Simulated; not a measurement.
# Zr8Cu4, PBE: a self-consistent calculation at fixed positions

Program: an electronic-structure code (development build), plane waves with its own PAW datasets. The cell is a slab in vacuum. It was generated, and needn't be a real material.

## Input

Lengths are in Å, energies in eV and positions fractional. Keys for the starting density, mixing and convergence are left out.

```yaml
crystal:
  lattice:
    - [5.85557, 0.0, 0.0]
    - [-0.062047, -7.182345, 0.0]
    - [0.0, 0.0, 14.577299]
  atoms:
    - { symbol: Zr, position: [0.179746, 0.951522, 0.126241] }
    - { symbol: Zr, position: [0.950404, 0.054493, 0.357941] }
    - { symbol: Zr, position: [0.668233, 0.146221, 0.024129] }
    - { symbol: Zr, position: [0.448094, 0.331243, 0.259049] }
    - { symbol: Zr, position: [0.650658, 0.664567, 0.088444] }
    - { symbol: Zr, position: [0.445665, 0.755252, 0.320203] }
    - { symbol: Zr, position: [0.19454, 0.462006, 0.051904] }
    - { symbol: Zr, position: [0.951475, 0.593988, 0.27408] }
    - { symbol: Cu, position: [0.713358, 0.951805, 0.200652] }
    - { symbol: Cu, position: [0.474758, 0.103912, 0.433678] }
    - { symbol: Cu, position: [0.887598, 0.292819, 0.185737] }
    - { symbol: Cu, position: [0.636972, 0.395183, 0.416341] }
kpoints:
  mp_grid: { grid: [3, 3, 1], shift: [0.5, 0.0, 0.0] }
magnetization:
  spin_polarized: false
scf:
  occupations: { method: fermi_dirac }
  lower_state_search: "off"
hamiltonian:
  pseudopotentials: { kind: paw }
  xc: pbe
basis:
  ecutwfc: 420
```

## Result

- Free energy: -59959.9955 eV per cell, -4996.6663 eV per atom (its zero depends on the PAW datasets)
- Energy extrapolated to zero smearing: -59959.6060 eV per cell
- Valence electrons: 172
- k-points at the start of the run: 5
- Spin: not polarised

Electrons near each atom are the smooth valence density's integral over a sphere (radii in Å: Zr 1.40, Cu 1.40). The spheres may overlap, only waves up to 11 Å⁻¹ are summed, and the values aren't ionic charges.

| Atom | Electrons |
|---|---|
| Zr 1 | 9.68 |
| Zr 2 | 9.71 |
| Zr 3 | 9.72 |
| Zr 4 | 9.80 |
| Zr 5 | 9.83 |
| Zr 6 | 9.83 |
| Zr 7 | 9.76 |
| Zr 8 | 9.87 |
| Cu 9 | 18.59 |
| Cu 10 | 18.30 |
| Cu 11 | 18.56 |
| Cu 12 | 18.36 |

Long-wave Fourier components of the smooth valence density, as its integral over the cell times exp(-iG·r), in electrons:

| h k l | d, Å | Re | Im |
|---|---|---|---|
| 0 0 1 | 14.577 | 5.44 | -114 |
| 0 0 2 | 7.289 | -12.8 | -1.50 |
| 0 1 0 | 7.182 | 9.57 | -28.9 |
| 0 1 1 | 6.443 | -15.4 | 4.17 |
| 0 1 -1 | 6.443 | 9.99 | 17.9 |
| 1 0 0 | 5.855 | -22.4 | 36.9 |
| 1 0 1 | 5.433 | 51.1 | 5.30 |
| 1 0 -1 | 5.433 | -4.17 | -4.93 |
| 0 1 2 | 5.116 | 7.19 | -15.1 |
| 0 1 -2 | 5.116 | -11.5 | -9.29 |
| 0 0 3 | 4.859 | -7.51 | -28.3 |
| 1 0 2 | 4.565 | -19.1 | -36.2 |
| 1 0 -2 | 4.565 | -26.1 | 14.2 |
| 1 -1 0 | 4.558 | -18.3 | -0.30 |

This state isn't known to be the ground state.
